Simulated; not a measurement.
# Na3SO4F, PBE: a self-consistent calculation at fixed positions

Program: an electronic-structure code (development build), plane waves with its own PAW datasets. The cell is strained, with displaced atoms. It was generated, and needn't be a real material.

## Input

Lengths are in Å, energies in eV and positions fractional. Keys for the starting density, mixing and convergence are left out.

```yaml
crystal:
  lattice:
    - [4.894975, -0.032363, -0.021673]
    - [-0.186105, 4.898598, 0.057153]
    - [-0.174361, -0.101371, 4.961455]
  atoms:
    - { symbol: Na, position: [0.492603, 0.495636, 0.99884] }
    - { symbol: Na, position: [0.995963, 0.484517, 0.504814] }
    - { symbol: Na, position: [0.523929, 0.002095, 0.498189] }
    - { symbol: S, position: [0.490456, 0.522014, 0.495904] }
    - { symbol: O, position: [0.317335, 0.325961, 0.322759] }
    - { symbol: O, position: [0.684973, 0.693888, 0.319131] }
    - { symbol: O, position: [0.327816, 0.658928, 0.707167] }
    - { symbol: O, position: [0.66195, 0.341548, 0.661849] }
    - { symbol: F, position: [0.008199, 0.013161, 0.990261] }
kpoints:
  mp_grid: { grid: [4, 4, 4], shift: [0.5, 0.5, 0.0] }
magnetization:
  spin_polarized: false
scf:
  occupations: { method: fermi_dirac }
  lower_state_search: "off"
hamiltonian:
  pseudopotentials: { kind: paw }
  xc: pbe
basis:
  ecutwfc: 420
```

## Result

- Free energy: -8437.2032 eV per cell, -937.4670 eV per atom (its zero depends on the PAW datasets)
- Energy extrapolated to zero smearing: -8437.2032 eV per cell
- Valence electrons: 64
- k-points at the start of the run: 32
- Spin: not polarised

Electrons near each atom are the smooth valence density's integral over a sphere (radii in Å: Na 1.40, S 1.32, O 0.95, F 0.96). The spheres may overlap, only waves up to 11 Å⁻¹ are summed, and the values aren't ionic charges.

| Atom | Electrons |
|---|---|
| Na 1 | 9.45 |
| Na 2 | 9.27 |
| Na 3 | 9.24 |
| S 4 | 9.90 |
| O 5 | 5.98 |
| O 6 | 5.90 |
| O 7 | 5.96 |
| O 8 | 6.06 |
| F 9 | 6.62 |

Long-wave Fourier components of the smooth valence density, as its integral over the cell times exp(-iG·r), in electrons:

| h k l | d, Å | Re | Im |
|---|---|---|---|
| 0 0 1 | 4.962 | -14.1 | 0.62 |
| 0 1 0 | 4.897 | -15.3 | -0.83 |
| 1 0 0 | 4.886 | -14.8 | 0.30 |
| 1 0 -1 | 3.553 | 4.87 | -2.54 |
| 1 -1 0 | 3.539 | 7.29 | 2.73 |
| 0 1 -1 | 3.502 | 5.77 | 1.94 |
| 0 1 1 | 3.470 | 5.46 | -0.41 |
| 1 0 1 | 3.414 | 6.02 | -2.81 |
| 1 1 0 | 3.384 | 4.99 | 0.54 |
| 1 -1 -1 | 2.912 | 20.7 | 10.9 |
| 1 -1 1 | 2.852 | 20.9 | -11.9 |
| 1 1 -1 | 2.841 | 21.6 | -14.1 |
| 1 1 1 | 2.752 | 21.7 | 12.5 |
| 0 0 2 | 2.481 | 14.9 | 1.05 |

This state isn't known to be the ground state.
